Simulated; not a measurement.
# MnI2, r2SCANh: a self-consistent calculation at fixed positions

Program: an electronic-structure code (development build), plane waves with its own PAW datasets. The cell matches entry 9009110 of the Crystallography Open Database, at 0.996 times its volume per atom.

## Input

Lengths are in Å, energies in eV and positions fractional. Keys for the starting density, mixing and convergence are left out.

```yaml
crystal:
  lattice:
    - [4.15385751, 0.0, 0.0]
    - [-2.07692876, 3.59735044, 0.0]
    - [0.0, 0.0, 6.80992987]
  atoms:
    - { symbol: Mn, position: [0.0, 0.0, 0.0], spin: 4.5 }
    - { symbol: I, position: [0.33333, 0.66667, 0.25] }
    - { symbol: I, position: [0.66667, 0.33333, 0.75] }
kpoints:
  mp_grid: { grid: [3, 3, 2], shift: [0, 0, 0] }
magnetization:
  spin_polarized: true
scf:
  occupations: { method: fermi_dirac }
hamiltonian:
  pseudopotentials: { kind: paw }
  xc: r2scanh
basis:
  ecutwfc: 500
```

## Result

The hybrid ran on the mesh above. Its free energy and density were then corrected to a 5×5×3 mesh, by adding the change that an r2SCAN run showed between the two meshes.

- Free energy: -18962.3341 eV per cell, -6320.7780 eV per atom (its zero depends on the PAW datasets)
- Valence electrons: 49
- k-points at the start of the run: 6
- Spin: collinear
- Total spin moment of the cell: about 5.0 μB

Electrons near each atom are the smooth valence density's integral over a sphere (radii in Å: Mn 1.40, I 1.40). The spheres may overlap, only waves up to 11 Å⁻¹ are summed, and the values aren't ionic charges. The spin moments are the program's own, from other spheres that don't overlap.

| Atom | Electrons | Spin moment, μB |
|---|---|---|
| Mn 1 | 13.67 | 4.63 |
| I 2 | 15.13 | 0.07 |
| I 3 | 15.13 | 0.07 |

Long-wave Fourier components of the smooth valence density, as its integral over the cell times exp(-iG·r), in electrons:

| h k l | d, Å | Re | Im |
|---|---|---|---|
| 0 0 1 | 6.810 | 13.6 | 0.00 |
| 1 0 0 | 3.597 | -0.39 | 0.00 |
| 1 -1 0 | 3.597 | -0.39 | 0.00 |
| 0 1 0 | 3.597 | -0.39 | 0.00 |
| 0 0 2 | 3.405 | -11.4 | 0.00 |
| 1 0 1 | 3.181 | -7.84 | 0.00 |
| 1 0 -1 | 3.181 | 29.0 | 0.00 |
| 1 -1 1 | 3.181 | 29.0 | 0.00 |
| 1 -1 -1 | 3.181 | -7.84 | 0.00 |
| 0 1 1 | 3.181 | 29.0 | 0.00 |
| 0 1 -1 | 3.181 | -7.84 | 0.00 |
| 1 0 2 | 2.473 | 17.4 | 0.00 |
| 1 0 -2 | 2.473 | 17.5 | 0.00 |
| 1 -1 2 | 2.473 | 17.5 | 0.00 |

This state isn't known to be the ground state.
